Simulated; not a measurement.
# YbEu2SnO, BLYP: a self-consistent calculation at fixed positions

Program: an electronic-structure code (development build), plane waves with its own PAW datasets. The cell is a crystal's, with a point defect. It was generated, and needn't be a real material.

## Input

Lengths are in Å, energies in eV and positions fractional. Keys for the starting density, mixing and convergence are left out.

```yaml
crystal:
  lattice:
    - [5.147397, 0.107839, -0.032249]
    - [0.107839, 5.161051, -0.006784]
    - [-0.032249, -0.006784, 5.019169]
  atoms:
    - { symbol: Yb, position: [0.53314, 0.018536, 0.984319] }
    - { symbol: Eu, position: [0.965977, 0.5185, 0.977996] }
    - { symbol: Eu, position: [0.977483, 0.999206, 0.50393] }
    - { symbol: Sn, position: [0.55044, 0.50301, 0.47288] }
    - { symbol: O, position: [0.017885, 0.98764, 0.939663] }
kpoints:
  mp_grid: { grid: [4, 4, 4], shift: [0.0, 0.5, 0.0] }
magnetization:
  spin_polarized: false
scf:
  occupations: { method: fermi_dirac }
  lower_state_search: "off"
hamiltonian:
  pseudopotentials: { kind: paw }
  xc: blyp
basis:
  ecutwfc: 420
```

## Result

- Free energy: -37995.0069 eV per cell, -7599.0014 eV per atom (its zero depends on the PAW datasets)
- Energy extrapolated to zero smearing: -37994.5645 eV per cell
- Valence electrons: 78
- k-points at the start of the run: 32
- Spin: not polarised

Electrons near each atom are the smooth valence density's integral over a sphere (radii in Å: Yb 1.40, Eu 1.40, Sn 1.40, O 0.95). The spheres may overlap, only waves up to 11 Å⁻¹ are summed, and the values aren't ionic charges.

| Atom | Electrons |
|---|---|
| Yb 1 | 22.05 |
| Eu 2 | 14.81 |
| Eu 3 | 14.89 |
| Sn 4 | 12.30 |
| O 5 | 5.65 |

Long-wave Fourier components of the smooth valence density, as its integral over the cell times exp(-iG·r), in electrons:

| h k l | d, Å | Re | Im |
|---|---|---|---|
| 0 1 0 | 5.158 | 14.5 | -0.09 |
| 1 0 0 | 5.144 | 1.00 | 12.1 |
| 0 0 1 | 5.019 | 14.0 | 4.30 |
| 1 1 0 | 3.721 | -3.28 | 3.07 |
| 1 0 -1 | 3.615 | -4.40 | -2.34 |
| 0 1 -1 | 3.601 | 9.81 | -4.65 |
| 0 1 1 | 3.593 | 9.63 | 3.30 |
| 1 0 1 | 3.570 | -4.46 | 4.47 |
| 1 -1 0 | 3.568 | -3.59 | -4.13 |
| 1 1 -1 | 3.004 | -37.2 | 7.64 |
| 1 1 1 | 2.974 | -38.5 | 3.12 |
| 1 -1 -1 | 2.918 | -37.8 | 0.91 |
| 1 -1 1 | 2.898 | -37.3 | -3.55 |
| 0 2 0 | 2.579 | 42.0 | -4.89 |

This state isn't known to be the ground state.
